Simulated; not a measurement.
# C4B4Tb2, a composed functional: a self-consistent calculation at fixed positions

Program: an electronic-structure code (development build), plane waves with its own PAW datasets. The cell is strained, with displaced atoms. It was generated, and needn't be a real material.

## Input

Lengths are in Å, energies in eV and positions fractional. Keys for the starting density, mixing and convergence are left out.

```yaml
crystal:
  lattice:
    - [5.321906, 0.116083, -0.039414]
    - [0.116083, 5.352658, -0.051671]
    - [-0.026414, -0.034629, 3.620946]
  atoms:
    - { symbol: C, position: [0.164069, 0.671405, 0.502664] }
    - { symbol: C, position: [0.342454, 0.160241, 0.491285] }
    - { symbol: C, position: [0.832684, 0.331849, 0.502198] }
    - { symbol: C, position: [0.653532, 0.849427, 0.508313] }
    - { symbol: B, position: [0.361315, 0.863645, 0.497829] }
    - { symbol: B, position: [0.143449, 0.363175, 0.476825] }
    - { symbol: B, position: [0.640993, 0.140984, 0.492533] }
    - { symbol: B, position: [0.862578, 0.629731, 0.510521] }
    - { symbol: Tb, position: [0.007239, 0.994266, 0.005658] }
    - { symbol: Tb, position: [0.492063, 0.5043, 0.998969] }
kpoints:
  mp_grid: { grid: [4, 4, 5], shift: [0.0, 0.0, 0.5] }
magnetization:
  spin_polarized: false
scf:
  occupations: { method: fermi_dirac, width: 0.0106 }
  lower_state_search: standard
hamiltonian:
  pseudopotentials: { kind: paw }
  xc: { exchange: r2scan, correlation: pbe }
basis:
  ecutwfc: 500
```

## Result

- Free energy: -21539.1407 eV per cell, -2153.9141 eV per atom (its zero depends on the PAW datasets)
- Energy extrapolated to zero smearing: -21539.1394 eV per cell
- Valence electrons: 66
- k-points at the start of the run: 42
- Spin: not polarised

Electrons near each atom are the smooth valence density's integral over a sphere (radii in Å: C 1.06, B 1.15, Tb 1.40). The spheres may overlap, only waves up to 11 Å⁻¹ are summed, and the values aren't ionic charges.

| Atom | Electrons |
|---|---|
| C 1 | 4.34 |
| C 2 | 4.42 |
| C 3 | 4.35 |
| C 4 | 4.36 |
| B 5 | 3.99 |
| B 6 | 3.73 |
| B 7 | 4.00 |
| B 8 | 3.67 |
| Tb 9 | 16.88 |
| Tb 10 | 16.88 |

Long-wave Fourier components of the smooth valence density, as its integral over the cell times exp(-iG·r), in electrons:

| h k l | d, Å | Re | Im |
|---|---|---|---|
| 0 1 0 | 5.348 | 0.44 | 0.81 |
| 1 0 0 | 5.318 | -0.42 | -1.55 |
| 1 1 0 | 3.855 | 21.4 | 0.25 |
| 1 -1 0 | 3.692 | 19.9 | -0.13 |
| 0 0 1 | 3.620 | 7.98 | -0.56 |
| 0 1 -1 | 3.024 | 0.10 | 1.39 |
| 1 0 -1 | 3.012 | 0.74 | -0.62 |
| 1 0 1 | 2.973 | -0.10 | -1.52 |
| 0 1 1 | 2.972 | -0.82 | 0.35 |
| 0 2 0 | 2.674 | 16.2 | 0.36 |
| 1 1 -1 | 2.671 | 24.9 | 0.28 |
| 2 0 0 | 2.659 | 16.0 | 0.04 |
| 1 1 1 | 2.608 | 24.3 | -0.12 |
| 1 -1 1 | 2.589 | 24.7 | -0.32 |

This state isn't known to be the ground state.
